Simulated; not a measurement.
# Ca4C4O12, a composed functional: a self-consistent calculation at fixed positions

Program: an electronic-structure code (development build), plane waves with its own PAW datasets. The cell is a slab in vacuum. It was generated, and needn't be a real material.

## Input

Lengths are in Å, energies in eV and positions fractional. Keys for the starting density, mixing and convergence are left out.

```yaml
crystal:
  lattice:
    - [4.890782, 0.0, 0.0]
    - [0.010933, -6.259358, 0.0]
    - [0.0, 0.0, 17.227497]
  atoms:
    - { symbol: Ca, position: [0.941274, 0.966749, 0.021761] }
    - { symbol: Ca, position: [0.453869, 0.669278, 0.244496] }
    - { symbol: Ca, position: [0.4307, 0.460614, 0.025141] }
    - { symbol: Ca, position: [0.943784, 0.168763, 0.243102] }
    - { symbol: C, position: [0.93052, 0.559624, 0.134216] }
    - { symbol: C, position: [0.43189, 0.269475, 0.356302] }
    - { symbol: C, position: [0.439009, 0.074929, 0.139793] }
    - { symbol: C, position: [0.944567, 0.757678, 0.353129] }
    - { symbol: O, position: [0.188159, 0.550026, 0.130612] }
    - { symbol: O, position: [0.70811, 0.254253, 0.356174] }
    - { symbol: O, position: [0.819732, 0.475937, 0.18912] }
    - { symbol: O, position: [0.316853, 0.173746, 0.411697] }
    - { symbol: O, position: [0.804355, 0.63329, 0.080712] }
    - { symbol: O, position: [0.305742, 0.339215, 0.303047] }
    - { symbol: O, position: [0.183913, 0.053836, 0.139376] }
    - { symbol: O, position: [0.687554, 0.762434, 0.351602] }
    - { symbol: O, position: [0.553191, 0.135614, 0.082808] }
    - { symbol: O, position: [0.068128, 0.830178, 0.299266] }
    - { symbol: O, position: [0.560035, 0.985301, 0.192019] }
    - { symbol: O, position: [0.063867, 0.683013, 0.411966] }
kpoints:
  mp_grid: { grid: [4, 3, 1], shift: [0.0, 0.0, 0.0] }
magnetization:
  spin_polarized: false
scf:
  occupations: { method: fermi_dirac }
  lower_state_search: "off"
hamiltonian:
  pseudopotentials: { kind: paw }
  xc: { exchange: { b88: 0.73, rpbe: 0.27 }, correlation: pbe }
basis:
  ecutwfc: 420
```

## Result

- Free energy: -15120.9290 eV per cell, -756.0465 eV per atom (its zero depends on the PAW datasets)
- Energy extrapolated to zero smearing: -15120.7775 eV per cell
- Valence electrons: 128
- k-points at the start of the run: 7
- Spin: not polarised

Electrons near each atom are the smooth valence density's integral over a sphere (radii in Å: Ca 1.40, C 1.06, O 0.95). The spheres may overlap, only waves up to 11 Å⁻¹ are summed, and the values aren't ionic charges.

| Atom | Electrons |
|---|---|
| Ca 1 | 8.34 |
| Ca 2 | 8.60 |
| Ca 3 | 8.45 |
| Ca 4 | 8.64 |
| C 5 | 6.80 |
| C 6 | 6.28 |
| C 7 | 6.86 |
| C 8 | 6.61 |
| O 9 | 6.04 |
| O 10 | 5.78 |
| O 11 | 6.14 |
| O 12 | 5.81 |
| O 13 | 6.14 |
| O 14 | 6.13 |
| O 15 | 6.06 |
| O 16 | 5.95 |
| O 17 | 6.15 |
| O 18 | 6.12 |
| O 19 | 6.13 |
| O 20 | 5.82 |

Long-wave Fourier components of the smooth valence density, as its integral over the cell times exp(-iG·r), in electrons:

| h k l | d, Å | Re | Im |
|---|---|---|---|
| 0 0 1 | 17.227 | 21.3 | -87.3 |
| 0 0 2 | 8.614 | -14.8 | -7.51 |
| 0 1 0 | 6.259 | -0.01 | -0.81 |
| 0 1 1 | 5.883 | -1.01 | -0.66 |
| 0 1 -1 | 5.883 | -0.12 | -0.51 |
| 0 0 3 | 5.742 | 14.5 | -18.4 |
| 0 1 2 | 5.064 | -1.59 | 0.37 |
| 0 1 -2 | 5.064 | 0.19 | -0.93 |
| 1 0 0 | 4.891 | 0.66 | -0.50 |
| 1 0 1 | 4.705 | -1.79 | 3.51 |
| 1 0 -1 | 4.705 | -1.89 | 4.10 |
| 0 0 4 | 4.307 | -10.6 | -10.0 |
| 1 0 2 | 4.253 | 1.71 | 0.47 |
| 1 0 -2 | 4.253 | -1.66 | -2.37 |

This state isn't known to be the ground state.
